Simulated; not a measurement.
# RhH6N, r2SCAN: a self-consistent calculation at fixed positions

Program: an electronic-structure code (development build), plane waves with its own PAW datasets. The system is an isolated atom, molecule or cluster in a periodic box.

## Input

Lengths are in Å, energies in eV and positions fractional. Keys for the starting density, mixing and convergence are left out.

```yaml
crystal:
  lattice:
    - [12.189789, 0.0, 0.0]
    - [0.0, 12.189789, 0.0]
    - [0.0, 0.0, 12.189789]
  atoms:
    - { symbol: Rh, position: [0.5, 0.5, 0.5] }
    - { symbol: H, position: [0.578609031, 0.578609031, 0.578609031] }
    - { symbol: H, position: [0.578609031, 0.421390969, 0.421390969] }
    - { symbol: H, position: [0.421390969, 0.578609031, 0.421390969] }
    - { symbol: "N", position: [0.398725796, 0.398725796, 0.601274204] }
    - { symbol: H, position: [0.413204363, 0.413204363, 0.682406897] }
    - { symbol: H, position: [0.317593103, 0.413204363, 0.586795637] }
    - { symbol: H, position: [0.413204363, 0.317593103, 0.586795637] }
kpoints:
  mp_grid: { grid: [1, 1, 1], shift: [0.0, 0.0, 0.0] }
magnetization:
  spin_polarized: false
scf:
  occupations: { method: fermi_dirac }
  lower_state_search: "off"
hamiltonian:
  pseudopotentials: { kind: paw }
  xc: r2scan
basis:
  ecutwfc: 500
```

## Result

- Free energy: -6892.1710 eV per cell, -861.5214 eV per atom (its zero depends on the PAW datasets)
- Energy extrapolated to zero smearing: -6892.0859 eV per cell
- Valence electrons: 28
- k-points at the start of the run: 1
- Spin: not polarised

Electrons near each atom are the smooth valence density's integral over a sphere (radii in Å: Rh 1.40, H 0.66, N 1.02). The spheres may overlap, only waves up to 11 Å⁻¹ are summed, and the values aren't ionic charges.

| Atom | Electrons |
|---|---|
| Rh 1 | 16.33 |
| H 2 | 0.63 |
| H 3 | 0.63 |
| H 4 | 0.63 |
| N 5 | 5.52 |
| H 6 | 0.95 |
| H 7 | 0.95 |
| H 8 | 0.95 |

Long-wave Fourier components of the smooth valence density, as its integral over the cell times exp(-iG·r), in electrons:

| h k l | d, Å | Re | Im |
|---|---|---|---|
| 0 0 1 | 12.190 | -25.1 | 4.01 |
| 0 1 0 | 12.190 | -25.1 | -4.01 |
| 1 0 0 | 12.190 | -25.1 | -4.01 |
| 0 1 1 | 8.620 | 25.2 | 0.00 |
| 0 1 -1 | 8.620 | 20.1 | 5.97 |
| 1 0 1 | 8.620 | 25.2 | 0.00 |
| 1 0 -1 | 8.620 | 20.1 | 5.97 |
| 1 1 0 | 8.620 | 20.1 | 5.97 |
| 1 -1 0 | 8.620 | 25.2 | 0.00 |
| 1 1 1 | 7.038 | -22.6 | -4.13 |
| 1 1 -1 | 7.038 | -15.0 | -4.72 |
| 1 -1 1 | 7.038 | -22.6 | 4.13 |
| 1 -1 -1 | 7.038 | -22.6 | -4.13 |
| 0 0 2 | 6.095 | 18.1 | -5.49 |

This state isn't known to be the ground state.
